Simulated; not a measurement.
# Sb8Sr4Zn4, PBE: a self-consistent calculation at fixed positions

Program: an electronic-structure code (development build), plane waves with its own PAW datasets. The cell is a slab in vacuum. It was generated, and needn't be a real material.

## Input

Lengths are in Å, energies in eV and positions fractional. Keys for the starting density, mixing and convergence are left out.

```yaml
crystal:
  lattice:
    - [6.260299, 0.0, 0.0]
    - [-2.938989, 23.794093, 0.0]
    - [0.0, 0.0, 14.247669]
  atoms:
    - { symbol: Sb, position: [0.685861, 0.320581, 0.015314] }
    - { symbol: Sb, position: [0.110416, 0.181241, 0.053449] }
    - { symbol: Sb, position: [0.478916, 0.834535, 0.146765] }
    - { symbol: Sb, position: [0.914391, 0.690682, 0.17506] }
    - { symbol: Sb, position: [0.818671, 0.016225, 0.203704] }
    - { symbol: Sb, position: [0.548589, 0.504777, 0.096429] }
    - { symbol: Sb, position: [0.072122, 0.509343, 0.100793] }
    - { symbol: Sb, position: [0.344702, 0.013732, 0.211022] }
    - { symbol: Sr, position: [0.583396, 0.118956, 0.070241] }
    - { symbol: Sr, position: [0.229441, 0.385521, 0.005845] }
    - { symbol: Sr, position: [0.378495, 0.636177, 0.185351] }
    - { symbol: Sr, position: [0.00358, 0.893494, 0.128448] }
    - { symbol: Zn, position: [0.9247, 0.263714, 0.145859] }
    - { symbol: Zn, position: [0.424878, 0.259578, 0.149504] }
    - { symbol: Zn, position: [0.186047, 0.751984, 0.049411] }
    - { symbol: Zn, position: [0.671167, 0.751062, 0.041581] }
kpoints:
  mp_grid: { grid: [3, 1, 1], shift: [0.5, 0.0, 0.0] }
magnetization:
  spin_polarized: false
scf:
  occupations: { method: fermi_dirac }
  lower_state_search: "off"
hamiltonian:
  pseudopotentials: { kind: paw }
  xc: pbe
basis:
  ecutwfc: 420
```

## Result

- Free energy: -79324.1869 eV per cell, -4957.7617 eV per atom (its zero depends on the PAW datasets)
- Energy extrapolated to zero smearing: -79323.8747 eV per cell
- Valence electrons: 208
- k-points at the start of the run: 2
- Spin: not polarised

Electrons near each atom are the smooth valence density's integral over a sphere (radii in Å: Sb 1.40, Sr 1.40, Zn 1.40). The spheres may overlap, only waves up to 11 Å⁻¹ are summed, and the values aren't ionic charges.

| Atom | Electrons |
|---|---|
| Sb 1 | 13.00 |
| Sb 2 | 13.01 |
| Sb 3 | 12.98 |
| Sb 4 | 13.02 |
| Sb 5 | 12.94 |
| Sb 6 | 12.92 |
| Sb 7 | 12.93 |
| Sb 8 | 12.95 |
| Sr 9 | 7.94 |
| Sr 10 | 7.94 |
| Sr 11 | 7.94 |
| Sr 12 | 7.93 |
| Zn 13 | 10.93 |
| Zn 14 | 10.90 |
| Zn 15 | 10.92 |
| Zn 16 | 10.88 |

Long-wave Fourier components of the smooth valence density, as the integral over the cell of the density times exp(-iG·r), in electrons:

| h k l | d, Å | Re | Im |
|---|---|---|---|
| 0 1 0 | 23.794 | 1.43 | -1.32 |
| 0 0 1 | 14.248 | 140 | -122 |
| 0 1 1 | 12.224 | -3.50 | -22.6 |
| 0 1 -1 | 12.224 | -23.6 | 6.62 |
| 0 2 0 | 11.897 | -22.7 | -1.31 |
| 0 2 1 | 9.132 | -39.2 | 5.40 |
| 0 2 -1 | 9.132 | -19.1 | 6.61 |
| 0 3 0 | 7.931 | 4.89 | -4.61 |
| 0 0 2 | 7.124 | 17.8 | -129 |
| 0 3 1 | 6.930 | -5.76 | -20.4 |
| 0 3 -1 | 6.930 | -22.4 | 3.26 |
| 0 1 2 | 6.824 | -23.3 | -16.5 |
| 0 1 -2 | 6.824 | -37.0 | -19.4 |
| 1 0 0 | 6.213 | -3.84 | -1.73 |

This state isn't known to be the ground state.
